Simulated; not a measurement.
# Sn4Zr2, PBEsol: a self-consistent calculation at fixed positions

Program: an electronic-structure code (development build), plane waves with its own PAW datasets. The cell is a known structure type with other elements put in, at an estimated volume, with no exact symmetry. It was generated, and needn't be a real material.

## Input

Lengths are in Å, energies in eV and positions fractional. Keys for the starting density, mixing and convergence are left out.

```yaml
crystal:
  lattice:
    - [4.26265973, 0.07512436, -0.11105649]
    - [1.98288662, -8.21440692, -0.11142661]
    - [0.11021586, -0.02807441, -4.11292816]
  atoms:
    - { symbol: Sn, position: [0.756235, 0.503537, 0.805554] }
    - { symbol: Sn, position: [0.264756, 0.490606, 0.309073] }
    - { symbol: Zr, position: [0.08512, 0.806848, 0.708869] }
    - { symbol: Zr, position: [0.905889, 0.241962, 0.271232] }
    - { symbol: Sn, position: [0.461873, 0.140388, 0.732165] }
    - { symbol: Sn, position: [0.590366, 0.89925, 0.290252] }
kpoints:
  mp_grid: { grid: [4, 3, 5], shift: [0.5, 0.5, 0.0] }
magnetization:
  spin_polarized: false
scf:
  occupations: { method: cold, width: 0.0757 }
  lower_state_search: "off"
hamiltonian:
  pseudopotentials: { kind: paw }
  xc: pbesol
basis:
  ecutwfc: 420
```

## Result

- Free energy: -32058.0133 eV per cell, -5343.0022 eV per atom (its zero depends on the PAW datasets)
- Energy extrapolated to zero smearing: -32058.0133 eV per cell
- Valence electrons: 80
- k-points at the start of the run: 30
- Spin: not polarised

Electrons near each atom are the smooth valence density's integral over a sphere (radii in Å: Sn 1.40, Zr 1.40). The spheres may overlap, only waves up to 11 Å⁻¹ are summed, and the values aren't ionic charges.

| Atom | Electrons |
|---|---|
| Sn 1 | 12.38 |
| Sn 2 | 12.39 |
| Zr 3 | 9.93 |
| Zr 4 | 10.05 |
| Sn 5 | 12.40 |
| Sn 6 | 12.43 |

Long-wave Fourier components of the smooth valence density, as its integral over the cell times exp(-iG·r), in electrons:

| h k l | d, Å | Re | Im |
|---|---|---|---|
| 0 1 0 | 8.247 | -2.87 | -3.45 |
| 1 0 0 | 4.158 | -5.59 | 3.57 |
| 0 2 0 | 4.124 | 7.43 | 4.91 |
| 0 0 1 | 4.108 | -7.05 | 0.07 |
| 1 1 0 | 4.085 | -7.70 | 4.03 |
| 0 1 1 | 3.700 | -4.79 | -0.52 |
| 0 1 -1 | 3.655 | -1.51 | -1.70 |
| 1 -1 0 | 3.426 | -10.7 | -0.65 |
| 1 2 0 | 3.308 | -13.3 | 5.16 |
| 1 0 1 | 2.995 | -1.94 | 4.98 |
| 1 1 1 | 2.980 | 2.46 | -4.92 |
| 0 2 1 | 2.933 | 13.6 | -4.64 |
| 0 2 -1 | 2.889 | -10.9 | -0.06 |
| 1 0 -1 | 2.854 | 3.99 | 5.14 |

This state isn't known to be the ground state.
